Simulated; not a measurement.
# O2GeCuCs2, a composed functional: a self-consistent calculation at fixed positions

Program: an electronic-structure code (development build), plane waves with its own PAW datasets. The cell is a crystal's, with a point defect. It was generated, and needn't be a real material.

## Input

Lengths are in Å, energies in eV and positions fractional. Keys for the starting density, mixing and convergence are left out.

```yaml
crystal:
  lattice:
    - [5.946169, 0.063102, -0.066154]
    - [2.918326, -5.153949, -0.0568]
    - [0.057037, -0.02357, -5.050011]
  atoms:
    - { symbol: O, position: [0.877718, 0.246706, 0.758653] }
    - { symbol: O, position: [0.126547, 0.735483, 0.267051] }
    - { symbol: Ge, position: [0.021369, 0.007191, 0.005297] }
    - { symbol: Cu, position: [0.974164, 0.994332, 0.500122], spin: 1.0 }
    - { symbol: Cs, position: [0.329345, 0.366836, 0.757028] }
    - { symbol: Cs, position: [0.677519, 0.662724, 0.260292] }
kpoints:
  mp_grid: { grid: [2, 2, 2], shift: [0, 0, 0] }
magnetization:
  spin_polarized: true
scf:
  occupations: { method: cold, width: 0.0364 }
hamiltonian:
  pseudopotentials: { kind: paw }
  xc: { exchange: pbesol, correlation: pbesol, exx: { coeff: 0.056 } }
total_charge: 1
basis:
  ecutwfc: 420
```

## Result

The hybrid ran on the mesh above. Its free energy and density were then corrected to a 4×4×4 mesh, by adding the change that a PBEsol run showed between the two meshes.

- Free energy: -23159.8341 eV per cell, -3859.9724 eV per atom (its zero depends on the PAW datasets)
- Valence electrons: 62
- k-points at the start of the run: 8
- Spin: collinear
- Total spin moment of the cell: about -0.2 μB

Electrons near each atom are the smooth valence density's integral over a sphere (radii in Å: O 0.95, Ge 1.40, Cu 1.40, Cs 1.40). The spheres may overlap, only waves up to 11 Å⁻¹ are summed, and the values aren't ionic charges. The spin moments are the program's own, from other spheres that don't overlap.

| Atom | Electrons | Spin moment, μB |
|---|---|---|
| O 1 | 5.67 | 0.02 |
| O 2 | 5.62 | 0.09 |
| Ge 3 | 13.50 | 0.01 |
| Cu 4 | 19.14 | 0.05 |
| Cs 5 | 6.64 | 0.00 |
| Cs 6 | 6.67 | 0.00 |

Long-wave Fourier components of the smooth valence density, as its integral over the cell times exp(-iG·r), in electrons:

| h k l | d, Å | Re | Im |
|---|---|---|---|
| 1 0 0 | 5.205 | 31.2 | 1.06 |
| 0 1 0 | 5.184 | 21.4 | 0.73 |
| 1 1 0 | 5.110 | 30.9 | 2.10 |
| 0 0 1 | 5.049 | -5.61 | -0.41 |
| 1 0 1 | 3.651 | -4.85 | -4.29 |
| 1 1 1 | 3.636 | -5.22 | -4.39 |
| 0 1 1 | 3.635 | 11.6 | -2.63 |
| 0 1 -1 | 3.600 | -21.5 | -1.79 |
| 1 0 -1 | 3.597 | -5.34 | -3.38 |
| 1 1 -1 | 3.549 | -5.02 | -6.00 |
| 1 -1 0 | 3.016 | 23.4 | 1.80 |
| 2 1 0 | 2.972 | 37.2 | 1.59 |
| 1 2 0 | 2.961 | 22.2 | -0.68 |
| 2 0 0 | 2.603 | 18.9 | 2.01 |

This state isn't known to be the ground state.
